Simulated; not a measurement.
# Ba2LaNbO6, a composed functional: a self-consistent calculation at fixed positions

Program: an electronic-structure code (development build), plane waves with its own PAW datasets. The cell matches entry 7036923 of the Crystallography Open Database, at 1.045 times its volume per atom.

## Input

Lengths are in Å, energies in eV and positions fractional. Keys for the starting density, mixing and convergence are left out.

```yaml
crystal:
  lattice:
    - [1.77175, 3.073849, 4.988963]
    - [1.77175, -3.073849, 4.988963]
    - [3.543663, 0.0, -4.988963]
  atoms:
    - { symbol: Ba, position: [0.2524, 0.2524, 0.7546] }
    - { symbol: Ba, position: [0.7476, 0.7476, 0.2454] }
    - { symbol: La, position: [0.0, 0.0, 0.0] }
    - { symbol: Nb, position: [0.5, 0.5, 0.5] }
    - { symbol: O, position: [0.281, 0.281, 0.356] }
    - { symbol: O, position: [0.719, 0.719, 0.644] }
    - { symbol: O, position: [0.274, 0.758, 0.7323] }
    - { symbol: O, position: [0.242, 0.726, 0.2677] }
    - { symbol: O, position: [0.726, 0.242, 0.2677] }
    - { symbol: O, position: [0.758, 0.274, 0.7323] }
kpoints:
  mp_grid: { grid: [4, 4, 4], shift: [0.5, 0.5, 0.5] }
magnetization:
  spin_polarized: false
scf:
  occupations: { method: methfessel_paxton, width: 0.0244 }
  lower_state_search: "off"
hamiltonian:
  pseudopotentials: { kind: paw }
  xc: { exchange: { slater: 0.45, b88: 0.55 }, correlation: pbe }
basis:
  ecutwfc: 420
```

## Result

- Free energy: -25730.3767 eV per cell, -2573.0377 eV per atom (its zero depends on the PAW datasets)
- Energy extrapolated to zero smearing: -25730.3767 eV per cell
- Valence electrons: 80
- k-points at the start of the run: 20
- Spin: not polarised

Electrons near each atom are the smooth valence density's integral over a sphere (radii in Å: Ba 1.40, La 1.40, Nb 1.40, O 0.95). The spheres may overlap, only waves up to 11 Å⁻¹ are summed, and the values aren't ionic charges.

| Atom | Electrons |
|---|---|
| Ba 1 | 7.34 |
| Ba 2 | 7.34 |
| La 3 | 8.38 |
| Nb 4 | 12.15 |
| O 5 | 5.68 |
| O 6 | 5.68 |
| O 7 | 5.67 |
| O 8 | 5.67 |
| O 9 | 5.67 |
| O 10 | 5.67 |

Long-wave Fourier components of the smooth valence density, as its integral over the cell times exp(-iG·r), in electrons:

| h k l | d, Å | Re | Im |
|---|---|---|---|
| 0 1 0 | 5.014 | -5.87 | 0.00 |
| 1 0 0 | 5.014 | -5.87 | 0.00 |
| 0 0 1 | 5.009 | -11.4 | 0.00 |
| 1 1 -1 | 4.989 | -6.20 | 0.00 |
| 0 1 -1 | 4.337 | 13.9 | 0.00 |
| 1 0 -1 | 4.337 | 13.9 | 0.00 |
| 1 1 0 | 4.333 | 15.3 | 0.00 |
| 1 -1 0 | 3.074 | 9.04 | 0.00 |
| 0 1 1 | 3.070 | 12.1 | 0.00 |
| 1 0 1 | 3.070 | 12.1 | 0.00 |
| 1 2 -1 | 3.061 | 9.28 | 0.00 |
| 2 1 -1 | 3.061 | 9.28 | 0.00 |
| 1 1 -2 | 3.060 | 6.64 | 0.00 |
| 1 -1 1 | 2.620 | -5.59 | 0.00 |

This state isn't known to be the ground state.
